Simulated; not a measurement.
# Au2Y2As4Se4, r2SCAN: a self-consistent calculation at fixed positions

Program: an electronic-structure code (development build), plane waves with its own PAW datasets. The cell is a stack of two films. It was generated, and needn't be a real material.

## Input

Lengths are in Å, energies in eV and positions fractional. Keys for the starting density, mixing and convergence are left out.

```yaml
crystal:
  lattice:
    - [3.217447, -0.066948, -0.030452]
    - [-0.108304, 5.240344, 0.073852]
    - [-0.143392, 0.214963, 15.20499]
  atoms:
    - { symbol: Au, position: [0.788081, 0.167348, 0.094764] }
    - { symbol: Au, position: [0.907795, 0.659247, 0.273332] }
    - { symbol: "Y", position: [0.274714, 0.65277, 0.098557] }
    - { symbol: "Y", position: [0.354138, 0.17928, 0.262509] }
    - { symbol: As, position: [0.629313, 0.456659, 0.608246] }
    - { symbol: As, position: [0.470571, 0.511522, 0.904899] }
    - { symbol: As, position: [0.261898, 0.012168, 0.426143] }
    - { symbol: As, position: [0.347591, 0.057613, 0.743671] }
    - { symbol: Se, position: [0.34383, 0.53635, 0.456305] }
    - { symbol: Se, position: [0.402523, 0.566844, 0.760189] }
    - { symbol: Se, position: [0.368011, 0.036455, 0.609256] }
    - { symbol: Se, position: [0.36009, 0.026316, 0.942444] }
kpoints:
  mp_grid: { grid: [6, 4, 2], shift: [0.0, 0.0, 0.5] }
magnetization:
  spin_polarized: false
scf:
  occupations: { method: cold, width: 0.0994 }
  lower_state_search: "off"
hamiltonian:
  pseudopotentials: { kind: paw }
  xc: r2scan
basis:
  ecutwfc: 500
```

## Result

- Free energy: -75415.9433 eV per cell, -6284.6619 eV per atom (its zero depends on the PAW datasets)
- Energy extrapolated to zero smearing: -75415.9429 eV per cell
- Valence electrons: 184
- k-points at the start of the run: 24
- Spin: not polarised

Electrons near each atom are the smooth valence density's integral over a sphere (radii in Å: Au 1.40, Y 1.40, As 1.40, Se 1.40). The spheres may overlap, only waves up to 11 Å⁻¹ are summed, and the values aren't ionic charges.

| Atom | Electrons |
|---|---|
| Au 1 | 17.95 |
| Au 2 | 17.90 |
| Y 3 | 8.88 |
| Y 4 | 8.98 |
| As 5 | 14.06 |
| As 6 | 14.07 |
| As 7 | 13.98 |
| As 8 | 14.38 |
| Se 9 | 14.98 |
| Se 10 | 15.27 |
| Se 11 | 15.50 |
| Se 12 | 14.95 |

Long-wave Fourier components of the smooth valence density, as its integral over the cell times exp(-iG·r), in electrons:

| h k l | d, Å | Re | Im |
|---|---|---|---|
| 0 0 1 | 15.199 | -4.12 | 7.01 |
| 0 0 2 | 7.599 | -2.04 | -4.31 |
| 0 1 0 | 5.235 | -1.11 | -5.87 |
| 0 0 3 | 5.066 | 5.92 | -1.75 |
| 0 1 1 | 4.993 | 11.0 | -6.25 |
| 0 1 -1 | 4.908 | -0.46 | -4.36 |
| 0 1 2 | 4.368 | -8.08 | -17.8 |
| 0 1 -2 | 4.257 | 24.4 | -2.12 |
| 0 0 4 | 3.800 | -0.42 | 8.12 |
| 0 1 3 | 3.692 | 12.2 | -10.8 |
| 0 1 -3 | 3.591 | 18.4 | 6.17 |
| 1 0 0 | 3.215 | -45.4 | -37.2 |
| 1 0 -1 | 3.157 | -15.1 | 52.3 |
| 1 0 1 | 3.134 | 21.2 | -24.4 |

This state isn't known to be the ground state.
